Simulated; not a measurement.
# VPt3, a composed functional: a self-consistent calculation at fixed positions

Program: an electronic-structure code (development build), plane waves with its own PAW datasets. The cell matches entry 1522417 of the Crystallography Open Database, at 0.965 times its volume per atom.

## Input

Lengths are in Å, energies in eV and positions fractional. Keys for the starting density, mixing and convergence are left out.

```yaml
crystal:
  lattice:
    - [3.82468811, 0.0, 0.0]
    - [0.0, 3.82468811, 0.0]
    - [0.0, 0.0, 3.82468811]
  atoms:
    - { symbol: V, position: [0.0, 0.0, 0.0], spin: 2.0 }
    - { symbol: Pt, position: [0.0, 0.5, 0.5] }
    - { symbol: Pt, position: [0.5, 0.0, 0.5] }
    - { symbol: Pt, position: [0.5, 0.5, 0.0] }
kpoints:
  mp_grid: { grid: [3, 3, 3], shift: [0, 0, 0] }
magnetization:
  spin_polarized: true
scf:
  occupations: { method: fermi_dirac }
  lower_state_search: full
hamiltonian:
  pseudopotentials: { kind: paw }
  xc: { preset: r2scan0, exx: 0.381 }
basis:
  ecutwfc: 500
```

## Result

- Free energy: -40511.6765 eV per cell, -10127.9191 eV per atom (its zero depends on the PAW datasets)
- Energy extrapolated to zero smearing: -40511.6763 eV per cell
- Valence electrons: 67
- Spin: collinear
- Total spin moment of the cell: about 2.3 μB

Electrons near each atom are the smooth valence density's integral over a sphere (radii in Å: V 1.40, Pt 1.40). The spheres may overlap, only waves up to 11 Å⁻¹ are summed, and the values aren't ionic charges. The spin moments are the program's own, from other spheres that don't overlap.

| Atom | Electrons | Spin moment, μB |
|---|---|---|
| V 1 | 12.23 | 1.82 |
| Pt 2 | 17.37 | 0.14 |
| Pt 3 | 17.37 | 0.14 |
| Pt 4 | 17.37 | 0.14 |

Long-wave Fourier components of the smooth valence density, as its integral over the cell times exp(-iG·r), in electrons:

| h k l | d, Å | Re | Im |
|---|---|---|---|
| 0 0 1 | 3.825 | -3.48 | 0.00 |
| 0 1 0 | 3.825 | -3.48 | 0.00 |
| 1 0 0 | 3.825 | -3.48 | 0.00 |
| 0 1 1 | 2.704 | -2.20 | 0.00 |
| 0 1 -1 | 2.704 | -2.20 | 0.00 |
| 1 0 1 | 2.704 | -2.20 | 0.00 |
| 1 0 -1 | 2.704 | -2.20 | 0.00 |
| 1 1 0 | 2.704 | -2.20 | 0.00 |
| 1 -1 0 | 2.704 | -2.20 | 0.00 |
| 1 1 1 | 2.208 | 28.7 | 0.00 |
| 1 1 -1 | 2.208 | 28.7 | 0.00 |
| 1 -1 1 | 2.208 | 28.7 | 0.00 |
| 1 -1 -1 | 2.208 | 28.7 | 0.00 |
| 0 0 2 | 1.912 | 23.0 | 0.00 |

This state isn't known to be the ground state.
